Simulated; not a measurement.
# Cd2Pd6O8, PBE: a self-consistent calculation at fixed positions

Program: an electronic-structure code (development build), plane waves with its own PAW datasets. The cell is disordered. It was generated, and needn't be a real material.

## Input

Lengths are in Å, energies in eV and positions fractional. Keys for the starting density, mixing and convergence are left out.

```yaml
crystal:
  lattice:
    - [5.581278, 0.003645, -0.272625]
    - [1.260338, 6.135297, 0.820194]
    - [-0.770361, 0.365317, 5.697678]
  atoms:
    - { symbol: Cd, position: [0.538344, 0.10188, 0.590092] }
    - { symbol: Cd, position: [0.528227, 0.384975, 0.872262] }
    - { symbol: Pd, position: [0.037388, 0.983452, 0.658877] }
    - { symbol: Pd, position: [0.456534, 0.033018, 0.139457] }
    - { symbol: Pd, position: [0.77947, 0.752237, 0.020368] }
    - { symbol: Pd, position: [0.264957, 0.682365, 0.050104] }
    - { symbol: Pd, position: [0.460231, 0.72257, 0.514954] }
    - { symbol: Pd, position: [0.699381, 0.416033, 0.324404] }
    - { symbol: O, position: [0.921951, 0.980937, 0.239563] }
    - { symbol: O, position: [0.865555, 0.50701, 0.813412] }
    - { symbol: O, position: [0.125407, 0.557732, 0.678546] }
    - { symbol: O, position: [0.121956, 0.616495, 0.374769] }
    - { symbol: O, position: [0.260963, 0.370325, 0.296163] }
    - { symbol: O, position: [0.188603, 0.064987, 0.35313] }
    - { symbol: O, position: [0.159654, 0.334565, 0.00271] }
    - { symbol: O, position: [0.919645, 0.226722, 0.866731] }
kpoints:
  mp_grid: { grid: [4, 3, 3], shift: [0.5, 0.0, 0.0] }
magnetization:
  spin_polarized: false
scf:
  occupations: { method: fermi_dirac }
  lower_state_search: "off"
hamiltonian:
  pseudopotentials: { kind: paw }
  xc: pbe
basis:
  ecutwfc: 420
```

## Result

- Free energy: -62852.2229 eV per cell, -3928.2639 eV per atom (its zero depends on the PAW datasets)
- Energy extrapolated to zero smearing: -62852.0200 eV per cell
- Valence electrons: 196
- k-points at the start of the run: 18
- Spin: not polarised

Electrons near each atom are the smooth valence density's integral over a sphere (radii in Å: Cd 1.40, Pd 1.40, O 0.95). The spheres may overlap, only waves up to 11 Å⁻¹ are summed, and the values aren't ionic charges.

| Atom | Electrons |
|---|---|
| Cd 1 | 18.98 |
| Cd 2 | 19.09 |
| Pd 3 | 17.20 |
| Pd 4 | 17.40 |
| Pd 5 | 17.27 |
| Pd 6 | 17.38 |
| Pd 7 | 17.33 |
| Pd 8 | 17.19 |
| O 9 | 5.38 |
| O 10 | 5.47 |
| O 11 | 5.40 |
| O 12 | 5.42 |
| O 13 | 5.43 |
| O 14 | 5.52 |
| O 15 | 5.46 |
| O 16 | 5.45 |

Long-wave Fourier components of the smooth valence density, as its integral over the cell times exp(-iG·r), in electrons:

| h k l | d, Å | Re | Im |
|---|---|---|---|
| 0 1 0 | 6.065 | -0.38 | 4.35 |
| 0 0 1 | 5.544 | 7.21 | -1.27 |
| 1 0 0 | 5.347 | -26.9 | -3.03 |
| 0 1 1 | 4.589 | -9.33 | 6.60 |
| 1 1 0 | 4.566 | 12.6 | 6.34 |
| 1 0 -1 | 4.359 | 10.3 | -3.52 |
| 0 1 -1 | 3.728 | -21.9 | 4.13 |
| 1 -1 0 | 3.619 | -5.91 | -14.9 |
| 1 1 -1 | 3.584 | -2.49 | -0.17 |
| 1 -1 -1 | 3.497 | 10.2 | -9.31 |
| 1 0 1 | 3.484 | -0.25 | 8.68 |
| 1 1 1 | 3.468 | -18.8 | 22.3 |
| 0 2 0 | 3.032 | 11.7 | -6.90 |
| 1 2 0 | 2.945 | -11.0 | 2.64 |

This state isn't known to be the ground state.
